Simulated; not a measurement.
# Cl, a composed functional: a self-consistent calculation at fixed positions

Program: an electronic-structure code (development build), plane waves with its own PAW datasets. The system is an isolated atom, molecule or cluster in a periodic box.

## Input

Lengths are in Å, energies in eV and positions fractional. Keys for the starting density, mixing and convergence are left out.

```yaml
crystal:
  lattice:
    - [8.516268, 0.0, 0.0]
    - [0.0, 11.790634, 0.0]
    - [0.0, 0.0, 11.011182]
  atoms:
    - { symbol: Cl, position: [0.005569, 0.472333, 0.834607] }
kpoints:
  mp_grid: { grid: [1, 1, 1], shift: [0.0, 0.0, 0.0] }
magnetization:
  spin_polarized: false
scf:
  occupations: { method: fermi_dirac }
  lower_state_search: "off"
hamiltonian:
  pseudopotentials: { kind: paw }
  xc: { exchange: r2scan, correlation: pbesol }
basis:
  ecutwfc: 500
```

## Result

- Free energy: -1084.6829 eV per cell, -1084.6829 eV per atom (its zero depends on the PAW datasets)
- Energy extrapolated to zero smearing: -1084.5478 eV per cell
- Valence electrons: 7
- k-points at the start of the run: 1
- Spin: not polarised

Electrons near each atom are the smooth valence density's integral over a sphere (radii in Å: Cl 1.28). The spheres may overlap, only waves up to 11 Å⁻¹ are summed, and the values aren't ionic charges.

| Atom | Electrons |
|---|---|
| Cl 1 | 5.85 |

Long-wave Fourier components of the smooth valence density, as its integral over the cell times exp(-iG·r), in electrons:

| h k l | d, Å | Re | Im |
|---|---|---|---|
| 0 1 0 | 11.791 | -6.57 | -1.15 |
| 0 0 1 | 11.011 | 3.36 | 5.71 |
| 1 0 0 | 8.516 | 6.38 | -0.22 |
| 0 1 1 | 8.047 | -2.21 | -5.91 |
| 0 1 -1 | 8.047 | -4.09 | 4.81 |
| 1 1 0 | 6.904 | -6.02 | -0.84 |
| 1 -1 0 | 6.904 | -5.95 | 1.26 |
| 1 0 1 | 6.737 | 3.24 | 5.10 |
| 1 0 -1 | 6.737 | 2.88 | -5.31 |
| 0 2 0 | 5.895 | 5.43 | 1.97 |
| 1 1 1 | 5.849 | -2.21 | -5.32 |
| 1 1 -1 | 5.849 | -3.58 | 4.52 |
| 1 -1 1 | 5.849 | -3.89 | -4.25 |
| 1 -1 -1 | 5.849 | -1.83 | 5.47 |

This state isn't known to be the ground state.
